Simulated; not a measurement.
# NaAgZr2F11, r2SCAN: a self-consistent calculation at fixed positions

Program: an electronic-structure code (development build), plane waves with its own PAW datasets. The cell is a known structure type with other elements put in, at an estimated volume. It was generated, and needn't be a real material.

## Input

Lengths are in Å, energies in eV and positions fractional. Keys for the starting density, mixing and convergence are left out.

```yaml
crystal:
  lattice:
    - [4.609885, 3.417753, 0.0]
    - [4.609885, -3.417753, 0.0]
    - [3.487016, 0.0, -7.067862]
  atoms:
    - { symbol: Na, position: [0.0, 0.0, 0.0] }
    - { symbol: Ag, position: [0.0, 0.0, 0.5] }
    - { symbol: Zr, position: [0.5049, 0.5049, 0.76426] }
    - { symbol: Zr, position: [0.4951, 0.4951, 0.23574] }
    - { symbol: F, position: [0.5, 0.5, 0.5] }
    - { symbol: F, position: [0.3292, 0.6708, 0.0] }
    - { symbol: F, position: [0.6708, 0.3292, 0.0] }
    - { symbol: F, position: [0.2479, 0.2479, 0.3506] }
    - { symbol: F, position: [0.7521, 0.7521, 0.6494] }
    - { symbol: F, position: [0.2668, 0.2668, 0.8905] }
    - { symbol: F, position: [0.7332, 0.7332, 0.1095] }
    - { symbol: F, position: [0.222, 0.8088, 0.6876] }
    - { symbol: F, position: [0.1912, 0.778, 0.3124] }
    - { symbol: F, position: [0.778, 0.1912, 0.3124] }
    - { symbol: F, position: [0.8088, 0.222, 0.6876] }
kpoints:
  mp_grid: { grid: [4, 4, 3], shift: [0.0, 0.0, 0.5] }
magnetization:
  spin_polarized: false
scf:
  occupations: { method: fermi_dirac }
  lower_state_search: "off"
hamiltonian:
  pseudopotentials: { kind: paw }
  xc: r2scan
basis:
  ecutwfc: 500
```

## Result

- Free energy: -26407.6356 eV per cell, -1760.5090 eV per atom (its zero depends on the PAW datasets)
- Energy extrapolated to zero smearing: -26407.5371 eV per cell
- Valence electrons: 129
- k-points at the start of the run: 17
- Spin: not polarised

Electrons near each atom are the smooth valence density's integral over a sphere (radii in Å: Na 1.40, Ag 1.40, Zr 1.40, F 0.96). The spheres may overlap, only waves up to 11 Å⁻¹ are summed, and the values aren't ionic charges.

| Atom | Electrons |
|---|---|
| Na 1 | 8.36 |
| Ag 2 | 18.19 |
| Zr 3 | 10.18 |
| Zr 4 | 10.18 |
| F 5 | 6.79 |
| F 6 | 6.78 |
| F 7 | 6.78 |
| F 8 | 6.77 |
| F 9 | 6.77 |
| F 10 | 6.76 |
| F 11 | 6.76 |
| F 12 | 6.76 |
| F 13 | 6.76 |
| F 14 | 6.76 |
| F 15 | 6.76 |

Long-wave Fourier components of the smooth valence density, as its integral over the cell times exp(-iG·r), in electrons:

| h k l | d, Å | Re | Im |
|---|---|---|---|
| 0 0 1 | 7.068 | -8.33 | 0.00 |
| 0 1 0 | 5.268 | -0.50 | 0.00 |
| 1 0 0 | 5.268 | -0.50 | 0.00 |
| 0 1 1 | 4.944 | -15.3 | 0.00 |
| 1 0 1 | 4.944 | -15.3 | 0.00 |
| 1 1 1 | 4.553 | -8.21 | 0.00 |
| 1 1 0 | 4.134 | 55.8 | 0.00 |
| 0 1 -1 | 3.748 | -9.66 | 0.00 |
| 1 0 -1 | 3.748 | -9.66 | 0.00 |
| 1 1 2 | 3.580 | 5.04 | 0.00 |
| 0 0 2 | 3.534 | 7.37 | 0.00 |
| 1 -1 0 | 3.418 | 36.4 | 0.00 |
| 0 1 2 | 3.414 | 39.3 | 0.00 |
| 1 0 2 | 3.414 | 39.3 | 0.00 |

This state isn't known to be the ground state.
